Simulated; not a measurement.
# NiCa2N2, PBE with spin-orbit coupling: a self-consistent calculation at fixed positions

Program: an electronic-structure code (development build), plane waves with its own PAW datasets. The cell is strained, with displaced atoms. It was generated, and needn't be a real material.

## Input

Lengths are in Å, energies in eV and positions fractional. Keys for the starting density, mixing and convergence are left out.

```yaml
crystal:
  lattice:
    - [-0.00127, 3.566318, -0.014604]
    - [3.59464, -0.00127, -0.005441]
    - [1.805972, 1.807451, -6.041703]
  atoms:
    - { symbol: Ni, position: [0.009347, 0.025369, 0.981205], spin: 2, spin_axis: [0.27531, 0.27554, -0.92102] }
    - { symbol: Ca, position: [0.316598, 0.379139, 0.308741] }
    - { symbol: Ca, position: [0.643566, 0.6123, 0.725767] }
    - { symbol: "N", position: [0.112154, 0.121266, 0.725096] }
    - { symbol: "N", position: [0.884315, 0.863637, 0.28977] }
kpoints:
  mp_grid: { grid: [5, 5, 3], shift: [0.5, 0.0, 0.0] }
magnetization:
  noncollinear: true
  spin_orbit: true
scf:
  occupations: { method: fermi_dirac }
hamiltonian:
  pseudopotentials: { kind: paw_fr }
  xc: pbe
basis:
  ecutwfc: 420
```

## Result

- Free energy: -10244.1929 eV per cell, -2048.8386 eV per atom (its zero depends on the PAW datasets)
- Energy extrapolated to zero smearing: -10244.1593 eV per cell
- Valence electrons: 48
- k-points at the start of the run: 75
- Spin: spinor wavefunctions
- Total spin moment of the cell: about (1.3, 1.1, 0.1) μB

Electrons near each atom are the smooth valence density's integral over a sphere (radii in Å: Ni 1.38, Ca 1.40, N 1.02). The spheres may overlap, only waves up to 11 Å⁻¹ are summed, and the values aren't ionic charges. The spin moments are the program's own, under a smooth weight round each atom that overlaps its neighbours', so an atom can show some of a neighbour's spin and they needn't add up to the total.

| Atom | Electrons | Spin moment (x, y, z), μB |
|---|---|---|
| Ni 1 | 18.87 | 0.67, 0.55, 0.03 |
| Ca 2 | 8.61 | 0.03, 0.03, 0.00 |
| Ca 3 | 8.55 | 0.04, 0.03, 0.00 |
| N 4 | 5.15 | 0.36, 0.30, 0.02 |
| N 5 | 4.75 | 0.27, 0.22, 0.01 |

Long-wave Fourier components of the smooth valence density, as its integral over the cell times exp(-iG·r), in electrons:

| h k l | d, Å | Re | Im |
|---|---|---|---|
| 0 0 1 | 6.032 | 10.3 | 2.46 |
| 0 1 1 | 3.448 | 13.1 | -0.15 |
| 0 1 0 | 3.442 | 10.2 | -2.28 |
| 1 0 1 | 3.428 | 9.38 | 0.56 |
| 1 0 0 | 3.412 | 13.7 | -1.58 |
| 0 0 2 | 3.016 | -2.84 | 5.98 |
| 0 1 2 | 2.684 | 16.9 | -0.64 |
| 1 0 2 | 2.679 | 15.6 | 1.94 |
| 0 1 -1 | 2.676 | 15.5 | -2.87 |
| 1 0 -1 | 2.657 | 17.1 | -0.29 |
| 1 -1 0 | 2.533 | 27.2 | 1.91 |
| 1 1 1 | 2.531 | 27.4 | -0.73 |
| 1 1 2 | 2.340 | 6.38 | 0.53 |
| 1 -1 1 | 2.338 | 10.0 | 2.73 |

This state isn't known to be the ground state.
